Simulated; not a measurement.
# Pd2Pb3In, RPBE: a self-consistent calculation at fixed positions

Program: an electronic-structure code (development build), plane waves with its own PAW datasets. The cell is a crystal's, with a point defect. It was generated, and needn't be a real material.

## Input

Lengths are in Å, energies in eV and positions fractional. Keys for the starting density, mixing and convergence are left out.

```yaml
crystal:
  lattice:
    - [-3.536457, 3.436193, 2.9685]
    - [3.429427, -3.496323, 2.913407]
    - [3.475861, 3.435727, -3.039135]
  atoms:
    - { symbol: Pd, position: [0.21512, 0.257417, 0.992952] }
    - { symbol: Pd, position: [0.747874, 0.73546, 0.007691] }
    - { symbol: Pb, position: [0.664425, 0.14273, 0.826123] }
    - { symbol: Pb, position: [0.151931, 0.318559, 0.484141] }
    - { symbol: In, position: [0.341232, 0.831016, 0.160969] }
    - { symbol: Pb, position: [0.818045, 0.636175, 0.496978] }
kpoints:
  mp_grid: { grid: [4, 4, 4], shift: [0.5, 0.5, 0.5] }
magnetization:
  spin_polarized: false
scf:
  occupations: { method: fermi_dirac, width: 0.057 }
  lower_state_search: "off"
hamiltonian:
  pseudopotentials: { kind: paw }
  xc: rpbe
basis:
  ecutwfc: 420
```

## Result

- Free energy: -55333.4838 eV per cell, -9222.2473 eV per atom (its zero depends on the PAW datasets)
- Energy extrapolated to zero smearing: -55333.4672 eV per cell
- Valence electrons: 91
- k-points at the start of the run: 32
- Spin: not polarised

Electrons near each atom are the smooth valence density's integral over a sphere (radii in Å: Pd 1.40, Pb 1.40, In 1.40). The spheres may overlap, only waves up to 11 Å⁻¹ are summed, and the values aren't ionic charges.

| Atom | Electrons |
|---|---|
| Pd 1 | 17.30 |
| Pd 2 | 17.26 |
| Pb 3 | 12.03 |
| Pb 4 | 12.03 |
| In 5 | 11.38 |
| Pb 6 | 12.01 |

Long-wave Fourier components of the smooth valence density, as its integral over the cell times exp(-iG·r), in electrons:

| h k l | d, Å | Re | Im |
|---|---|---|---|
| 1 -1 0 | 4.914 | 18.7 | 4.46 |
| 0 0 1 | 4.825 | 19.2 | -0.52 |
| 1 0 -1 | 4.558 | 1.76 | -0.36 |
| 0 1 -1 | 4.513 | -0.55 | 0.19 |
| 1 0 0 | 4.421 | 2.56 | 1.78 |
| 0 1 0 | 4.396 | -1.80 | -0.98 |
| 1 -1 -1 | 3.450 | 9.34 | 4.57 |
| 1 -1 1 | 3.435 | 8.97 | 2.68 |
| 1 1 -1 | 2.939 | 6.22 | -0.30 |
| 2 -1 -1 | 2.773 | -15.7 | 2.45 |
| 1 0 -2 | 2.763 | 19.8 | -1.48 |
| 0 1 -2 | 2.749 | -25.5 | -0.29 |
| 1 -2 1 | 2.743 | 12.8 | -2.84 |
| 2 -1 0 | 2.738 | 26.0 | 1.22 |

This state isn't known to be the ground state.
